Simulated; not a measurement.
# N2Zn2Li2, PBE: a self-consistent calculation at fixed positions

Program: an electronic-structure code (development build), plane waves with its own PAW datasets. The cell is strained, with displaced atoms. It was generated, and needn't be a real material.

## Input

Lengths are in Å, energies in eV and positions fractional. Keys for the starting density, mixing and convergence are left out.

```yaml
crystal:
  lattice:
    - [-2.460503, 0.002703, 2.458926]
    - [2.454563, 0.005871, 2.452987]
    - [0.003168, 4.907307, 0.008574]
  atoms:
    - { symbol: "N", position: [0.996264, 0.030759, 0.992347] }
    - { symbol: "N", position: [0.488371, 0.491669, 0.516572] }
    - { symbol: Zn, position: [0.008926, 0.492199, 0.737349] }
    - { symbol: Zn, position: [0.4715, 0.996912, 0.25896] }
    - { symbol: Li, position: [0.996022, 0.516325, 0.257196] }
    - { symbol: Li, position: [0.499921, 0.003708, 0.745419] }
kpoints:
  mp_grid: { grid: [5, 5, 4], shift: [0.0, 0.5, 0.0] }
magnetization:
  spin_polarized: false
scf:
  occupations: { method: fermi_dirac }
  lower_state_search: "off"
hamiltonian:
  pseudopotentials: { kind: paw }
  xc: pbe
basis:
  ecutwfc: 420
```

## Result

- Free energy: -7816.7873 eV per cell, -1302.7979 eV per atom (its zero depends on the PAW datasets)
- Energy extrapolated to zero smearing: -7816.7872 eV per cell
- Valence electrons: 40
- k-points at the start of the run: 51
- Spin: not polarised

Electrons near each atom are the smooth valence density's integral over a sphere (radii in Å: N 1.02, Zn 1.40, Li 1.40). The spheres may overlap, only waves up to 11 Å⁻¹ are summed, and the values aren't ionic charges.

| Atom | Electrons |
|---|---|
| N 1 | 4.79 |
| N 2 | 4.85 |
| Zn 3 | 11.78 |
| Zn 4 | 11.54 |
| Li 5 | 3.60 |
| Li 6 | 3.80 |

Long-wave Fourier components of the smooth valence density, as the integral over the cell of the density times exp(-iG·r), in electrons:

| h k l | d, Å | Re | Im |
|---|---|---|---|
| 0 0 1 | 4.907 | -1.52 | 0.67 |
| 1 0 0 | 3.479 | 0.13 | -2.27 |
| 0 1 0 | 3.470 | -0.04 | -1.05 |
| 1 0 1 | 2.840 | 5.47 | 12.7 |
| 0 1 1 | 2.838 | 7.61 | -13.3 |
| 1 0 -1 | 2.836 | 7.32 | -11.9 |
| 0 1 -1 | 2.829 | 5.93 | 12.3 |
| 1 -1 0 | 2.458 | -12.6 | 0.00 |
| 1 1 0 | 2.456 | -12.6 | -1.37 |
| 0 0 2 | 2.454 | -12.6 | -0.60 |
| 1 1 1 | 2.199 | -0.31 | -0.41 |
| 1 -1 -1 | 2.199 | 3.00 | 0.17 |
| 1 -1 1 | 2.196 | -1.01 | 0.79 |
| 1 1 -1 | 2.193 | 2.37 | -0.86 |

This state isn't known to be the ground state.
